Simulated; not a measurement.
# Pd2LaAl3, HSE06: a self-consistent calculation at fixed positions

Program: an electronic-structure code (development build), plane waves with its own PAW datasets. The cell is strained, with displaced atoms. It was generated, and needn't be a real material.

## Input

Lengths are in Å, energies in eV and positions fractional. Keys for the starting density, mixing and convergence are left out.

```yaml
crystal:
  lattice:
    - [5.546672, 0.067124, 0.043039]
    - [-2.715204, 4.72073, -0.029172]
    - [0.033026, -0.006781, 4.062041]
  atoms:
    - { symbol: Pd, position: [0.356311, 0.677543, 0.990491], spin: 1.0 }
    - { symbol: Pd, position: [0.674604, 0.330461, 0.993792], spin: 1.0 }
    - { symbol: La, position: [0.008236, 0.008497, 0.990954] }
    - { symbol: Al, position: [0.493126, 0.000119, 0.504384] }
    - { symbol: Al, position: [0.504749, 0.512045, 0.519448] }
    - { symbol: Al, position: [0.998425, 0.496193, 0.510333] }
kpoints:
  mp_grid: { grid: [2, 2, 3], shift: [0, 0, 0] }
magnetization:
  spin_polarized: true
scf:
  occupations: { method: gaussian, width: 0.0491 }
hamiltonian:
  pseudopotentials: { kind: paw }
  xc: hse06
basis:
  ecutwfc: 420
```

## Result

The hybrid ran on the mesh above. Its free energy and density were then corrected to a 4×4×5 mesh, by adding the change that a PBE run showed between the two meshes.

- Free energy: -21824.2552 eV per cell, -3637.3759 eV per atom (its zero depends on the PAW datasets)
- Valence electrons: 56
- k-points at the start of the run: 8
- Spin: collinear
- Total spin moment of the cell: about 0.2 μB

Electrons near each atom are the smooth valence density's integral over a sphere (radii in Å: Pd 1.40, La 1.40, Al 1.40). The spheres may overlap, only waves up to 11 Å⁻¹ are summed, and the values aren't ionic charges. The spin moments are the program's own, from other spheres that don't overlap.

| Atom | Electrons | Spin moment, μB |
|---|---|---|
| Pd 1 | 17.62 | 0.01 |
| Pd 2 | 17.59 | 0.01 |
| La 3 | 8.19 | 0.02 |
| Al 4 | 2.37 | 0.01 |
| Al 5 | 2.38 | 0.01 |
| Al 6 | 2.29 | 0.01 |

Long-wave Fourier components of the smooth valence density, as the integral over the cell of the density times exp(-iG·r), in electrons:

| h k l | d, Å | Re | Im |
|---|---|---|---|
| 1 0 0 | 4.841 | -10.8 | 1.21 |
| 0 1 0 | 4.753 | -8.45 | 0.05 |
| 1 -1 0 | 4.740 | -9.44 | 1.11 |
| 0 0 1 | 4.062 | 30.5 | 2.04 |
| 1 0 1 | 3.130 | -7.98 | 0.58 |
| 1 -1 1 | 3.108 | -7.38 | 0.52 |
| 0 1 -1 | 3.093 | -6.12 | 0.43 |
| 1 0 -1 | 3.093 | -8.30 | 1.56 |
| 0 1 1 | 3.082 | -6.58 | -0.40 |
| 1 -1 -1 | 3.061 | -6.85 | 1.17 |
| 1 1 0 | 2.781 | 24.6 | -3.09 |
| 2 -1 0 | 2.772 | 24.5 | -3.85 |
| 1 -2 0 | 2.723 | 24.4 | -0.90 |
| 2 0 0 | 2.421 | -5.05 | 1.28 |

This state isn't known to be the ground state. The atoms' spin moments are those before the correction to the finer mesh.
